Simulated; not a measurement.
# Tm2As4Cu2, PBE: a self-consistent calculation at fixed positions

Program: an electronic-structure code (development build), plane waves with its own PAW datasets. The cell is strained, with displaced atoms. It was generated, and needn't be a real material.

## Input

Lengths are in Å, energies in eV and positions fractional. Keys for the starting density, mixing and convergence are left out.

```yaml
crystal:
  lattice:
    - [3.943225, -0.091158, -0.09125]
    - [-0.091158, 3.687224, -0.080439]
    - [-0.231511, -0.204083, 10.373186]
  atoms:
    - { symbol: Tm, position: [0.222133, 0.254497, 0.236659] }
    - { symbol: Tm, position: [0.747311, 0.728545, 0.769938] }
    - { symbol: As, position: [0.76422, 0.244476, 0.00467] }
    - { symbol: As, position: [0.250755, 0.7513, 0.002926] }
    - { symbol: As, position: [0.723299, 0.734698, 0.339431] }
    - { symbol: As, position: [0.28431, 0.247607, 0.664579] }
    - { symbol: Cu, position: [0.758083, 0.26866, 0.50868] }
    - { symbol: Cu, position: [0.255176, 0.74531, 0.5] }
kpoints:
  mp_grid: { grid: [5, 5, 2], shift: [0.5, 0.0, 0.0] }
magnetization:
  spin_polarized: false
scf:
  occupations: { method: fermi_dirac }
  lower_state_search: "off"
hamiltonian:
  pseudopotentials: { kind: paw }
  xc: pbe
basis:
  ecutwfc: 420
```

## Result

- Free energy: -58502.7839 eV per cell, -7312.8480 eV per atom (its zero depends on the PAW datasets)
- Energy extrapolated to zero smearing: -58502.4086 eV per cell
- Valence electrons: 144
- k-points at the start of the run: 26
- Spin: not polarised

Electrons near each atom are the smooth valence density's integral over a sphere (radii in Å: Tm 1.40, As 1.40, Cu 1.40). The spheres may overlap, only waves up to 11 Å⁻¹ are summed, and the values aren't ionic charges.

| Atom | Electrons |
|---|---|
| Tm 1 | 20.92 |
| Tm 2 | 20.95 |
| As 3 | 14.07 |
| As 4 | 14.07 |
| As 5 | 14.28 |
| As 6 | 14.33 |
| Cu 7 | 18.63 |
| Cu 8 | 18.64 |

Long-wave Fourier components of the smooth valence density, as its integral over the cell times exp(-iG·r), in electrons:

| h k l | d, Å | Re | Im |
|---|---|---|---|
| 0 0 1 | 10.358 | -18.6 | 0.41 |
| 0 0 2 | 5.179 | 9.63 | -1.20 |
| 1 0 0 | 3.937 | -0.37 | 0.32 |
| 1 0 -1 | 3.739 | 19.5 | 4.29 |
| 0 1 0 | 3.682 | -5.63 | -0.10 |
| 1 0 1 | 3.624 | -13.0 | -3.36 |
| 0 1 -1 | 3.517 | 17.2 | 1.23 |
| 0 0 3 | 3.453 | 2.47 | 0.79 |
| 0 1 1 | 3.423 | -11.2 | -0.51 |
| 1 0 -2 | 3.207 | 23.7 | 0.59 |
| 1 0 2 | 3.065 | -22.1 | 0.01 |
| 0 1 -2 | 3.064 | 27.7 | 2.40 |
| 0 1 2 | 2.941 | -24.7 | -0.21 |
| 1 -1 0 | 2.757 | 1.43 | 0.85 |

This state isn't known to be the ground state.
